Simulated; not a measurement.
# GaSn, r2SCAN: a self-consistent calculation at fixed positions

Program: an electronic-structure code (development build), plane waves with its own PAW datasets. The cell is a known structure type with other elements put in, at an estimated volume. It was generated, and needn't be a real material.

## Input

Lengths are in Å, energies in eV and positions fractional. Keys for the starting density, mixing and convergence are left out.

```yaml
crystal:
  lattice:
    - [0.0, 2.841456, 2.841456]
    - [2.841456, 0.0, 2.841456]
    - [2.841456, 2.841456, 0.0]
  atoms:
    - { symbol: Ga, position: [0.0, 0.0, 0.0] }
    - { symbol: Sn, position: [0.5, 0.5, 0.5] }
kpoints:
  mp_grid: { grid: [6, 6, 6], shift: [0.0, 0.0, 0.0] }
magnetization:
  spin_polarized: false
scf:
  occupations: { method: fermi_dirac, width: 0.0329 }
  lower_state_search: "off"
hamiltonian:
  pseudopotentials: { kind: paw }
  xc: r2scan
basis:
  ecutwfc: 500
```

## Result

- Free energy: -9828.6146 eV per cell, -4914.3073 eV per atom (its zero depends on the PAW datasets)
- Energy extrapolated to zero smearing: -9828.6133 eV per cell
- Valence electrons: 27
- k-points at the start of the run: 16
- Spin: not polarised

Electrons near each atom are the smooth valence density's integral over a sphere (radii in Å: Ga 1.40, Sn 1.40). The spheres may overlap, only waves up to 11 Å⁻¹ are summed, and the values aren't ionic charges.

| Atom | Electrons |
|---|---|
| Ga 1 | 11.88 |
| Sn 2 | 12.23 |

Long-wave Fourier components of the smooth valence density, as its integral over the cell times exp(-iG·r), in electrons:

| h k l | d, Å | Re | Im |
|---|---|---|---|
| 0 0 1 | 3.281 | 0.76 | 0.00 |
| 0 1 0 | 3.281 | 0.76 | 0.00 |
| 1 0 0 | 3.281 | 0.76 | 0.00 |
| 1 1 1 | 3.281 | 0.76 | 0.00 |
| 0 1 1 | 2.841 | 16.5 | 0.00 |
| 1 0 1 | 2.841 | 16.5 | 0.00 |
| 1 1 0 | 2.841 | 16.5 | 0.00 |
| 1 2 1 | 2.009 | 12.2 | 0.00 |
| 2 1 1 | 2.009 | 12.2 | 0.00 |
| 0 1 -1 | 2.009 | 12.2 | 0.00 |
| 1 0 -1 | 2.009 | 12.2 | 0.00 |
| 1 1 2 | 2.009 | 12.2 | 0.00 |
| 1 -1 0 | 2.009 | 12.2 | 0.00 |
| 0 1 2 | 1.714 | 1.93 | 0.00 |

This state isn't known to be the ground state.
